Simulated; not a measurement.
# Bi4Th2, a composed functional: a self-consistent calculation at fixed positions

Program: an electronic-structure code (development build), plane waves with its own PAW datasets. The cell matches entry 9008341 of the Crystallography Open Database, at 1.039 times its volume per atom.

## Input

Lengths are in Å, energies in eV and positions fractional. Keys for the starting density, mixing and convergence are left out.

```yaml
crystal:
  lattice:
    - [4.549323, 0.0, 0.0]
    - [0.0, 4.549323, 0.0]
    - [0.0, 0.0, 9.416652]
  atoms:
    - { symbol: Bi, position: [0.0, 0.0, 0.0] }
    - { symbol: Bi, position: [0.5, 0.5, 0.0] }
    - { symbol: Bi, position: [0.5, 0.0, 0.63] }
    - { symbol: Bi, position: [0.0, 0.5, 0.37] }
    - { symbol: Th, position: [0.5, 0.0, 0.28] }
    - { symbol: Th, position: [0.0, 0.5, 0.72] }
kpoints:
  mp_grid: { grid: [4, 4, 2], shift: [0.5, 0.5, 0.5] }
magnetization:
  spin_polarized: false
scf:
  occupations: { method: fermi_dirac, width: 0.0114 }
  lower_state_search: "off"
hamiltonian:
  pseudopotentials: { kind: paw }
  xc: { exchange: slater, correlation: pbe }
basis:
  ecutwfc: 420
```

## Result

- Free energy: -73486.4771 eV per cell, -12247.7462 eV per atom (its zero depends on the PAW datasets)
- Energy extrapolated to zero smearing: -73486.4727 eV per cell
- Valence electrons: 84
- k-points at the start of the run: 3
- Spin: not polarised

Electrons near each atom are the smooth valence density's integral over a sphere (radii in Å: Bi 1.40, Th 1.40). The spheres may overlap, only waves up to 11 Å⁻¹ are summed, and the values aren't ionic charges.

| Atom | Electrons |
|---|---|
| Bi 1 | 12.86 |
| Bi 2 | 12.86 |
| Bi 3 | 12.94 |
| Bi 4 | 12.94 |
| Th 5 | 8.43 |
| Th 6 | 8.43 |

Long-wave Fourier components of the smooth valence density, as its integral over the cell times exp(-iG·r), in electrons:

| h k l | d, Å | Re | Im |
|---|---|---|---|
| 0 0 1 | 9.417 | 4.77 | 0.00 |
| 0 0 2 | 4.708 | 7.64 | 0.00 |
| 0 1 1 | 4.096 | 0.00 | 3.08 |
| 0 1 -1 | 4.096 | 0.00 | -3.08 |
| 1 0 1 | 4.096 | 0.00 | -3.08 |
| 1 0 -1 | 4.096 | 0.00 | 3.08 |
| 0 1 2 | 3.272 | 0.00 | -14.0 |
| 0 1 -2 | 3.272 | 0.00 | 14.0 |
| 1 0 2 | 3.272 | 0.00 | 14.0 |
| 1 0 -2 | 3.272 | 0.00 | -14.0 |
| 1 1 0 | 3.217 | -8.47 | 0.00 |
| 1 -1 0 | 3.217 | -8.47 | 0.00 |
| 0 0 3 | 3.139 | 33.4 | 0.00 |
| 1 1 1 | 3.044 | 28.3 | 0.00 |

This state isn't known to be the ground state.
